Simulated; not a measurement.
# La4BSi11Ir4, a composed functional: a self-consistent calculation at fixed positions

Program: an electronic-structure code (development build), plane waves with its own PAW datasets. The cell is a crystal's, with a point defect. It was generated, and needn't be a real material.

## Input

Lengths are in Å, energies in eV and positions fractional. Keys for the starting density, mixing and convergence are left out.

```yaml
crystal:
  lattice:
    - [-2.061597, 1.998286, 4.811039]
    - [6.030423, 1.920518, 4.777703]
    - [1.983829, 6.061036, -4.873685]
  atoms:
    - { symbol: La, position: [0.032895, 0.00635, 0.000586] }
    - { symbol: La, position: [0.519573, 0.499088, 0.015455] }
    - { symbol: La, position: [0.478741, 0.007073, 0.511399] }
    - { symbol: La, position: [0.912174, 0.526697, 0.470854] }
    - { symbol: B, position: [0.995426, 0.114242, 0.65059] }
    - { symbol: Si, position: [0.565326, 0.604285, 0.598244] }
    - { symbol: Si, position: [0.563953, 0.150585, 0.093969] }
    - { symbol: Si, position: [0.039656, 0.627462, 0.124914] }
    - { symbol: Si, position: [0.053899, 0.369253, 0.911822] }
    - { symbol: Si, position: [0.512334, 0.883808, 0.841821] }
    - { symbol: Si, position: [0.43821, 0.401176, 0.360199] }
    - { symbol: Si, position: [0.009701, 0.883402, 0.39216] }
    - { symbol: Ir, position: [0.167853, 0.30252, 0.200709] }
    - { symbol: Ir, position: [0.646535, 0.831843, 0.187871] }
    - { symbol: Ir, position: [0.702768, 0.353941, 0.687809] }
    - { symbol: Ir, position: [0.138254, 0.820822, 0.667359] }
    - { symbol: Si, position: [0.897829, 0.184866, 0.32371] }
    - { symbol: Si, position: [0.424743, 0.701901, 0.291794] }
    - { symbol: Si, position: [0.413093, 0.201278, 0.769252] }
    - { symbol: Si, position: [0.903065, 0.711007, 0.803477] }
kpoints:
  mp_grid: { grid: [4, 3, 3], shift: [0.0, 0.0, 0.0] }
magnetization:
  spin_polarized: false
scf:
  occupations: { method: fermi_dirac }
  lower_state_search: "off"
hamiltonian:
  pseudopotentials: { kind: paw }
  xc: { exchange: { pbe: 0.12, rpbe: 0.88 }, correlation: pbe }
basis:
  ecutwfc: 420
```

## Result

- Free energy: -80005.1426 eV per cell, -4000.2571 eV per atom (its zero depends on the PAW datasets)
- Energy extrapolated to zero smearing: -80005.0379 eV per cell
- Valence electrons: 159
- k-points at the start of the run: 19
- Spin: not polarised

Electrons near each atom are the smooth valence density's integral over a sphere (radii in Å: La 1.40, B 1.15, Si 1.40, Ir 1.40). The spheres may overlap, only waves up to 11 Å⁻¹ are summed, and the values aren't ionic charges.

| Atom | Electrons |
|---|---|
| La 1 | 8.43 |
| La 2 | 8.46 |
| La 3 | 8.52 |
| La 4 | 8.71 |
| B 5 | 2.67 |
| Si 6 | 5.17 |
| Si 7 | 3.88 |
| Si 8 | 3.85 |
| Si 9 | 4.26 |
| Si 10 | 3.91 |
| Si 11 | 4.59 |
| Si 12 | 4.47 |
| Ir 13 | 16.78 |
| Ir 14 | 16.51 |
| Ir 15 | 16.84 |
| Ir 16 | 16.63 |
| Si 17 | 3.87 |
| Si 18 | 4.40 |
| Si 19 | 3.65 |
| Si 20 | 3.96 |

Long-wave Fourier components of the smooth valence density, as its integral over the cell times exp(-iG·r), in electrons:

| h k l | d, Å | Re | Im |
|---|---|---|---|
| 0 0 1 | 7.475 | -3.03 | -3.21 |
| 0 1 0 | 7.438 | -0.53 | 1.46 |
| 0 1 1 | 5.655 | -0.53 | -4.19 |
| 1 0 -1 | 5.051 | 2.13 | -7.11 |
| 1 1 0 | 4.986 | -0.30 | -9.68 |
| 0 1 -1 | 4.958 | 2.51 | -3.22 |
| 1 0 0 | 4.936 | 1.94 | 4.19 |
| 1 1 -1 | 4.818 | -3.95 | -36.8 |
| 1 -1 -1 | 3.741 | -15.1 | 38.8 |
| 0 0 2 | 3.737 | -16.0 | -30.3 |
| 0 2 0 | 3.719 | -9.05 | 31.6 |
| 1 0 -2 | 3.698 | -1.82 | -1.39 |
| 1 1 1 | 3.697 | -4.43 | 38.1 |
| 1 2 0 | 3.638 | -8.48 | 5.45 |

This state isn't known to be the ground state.
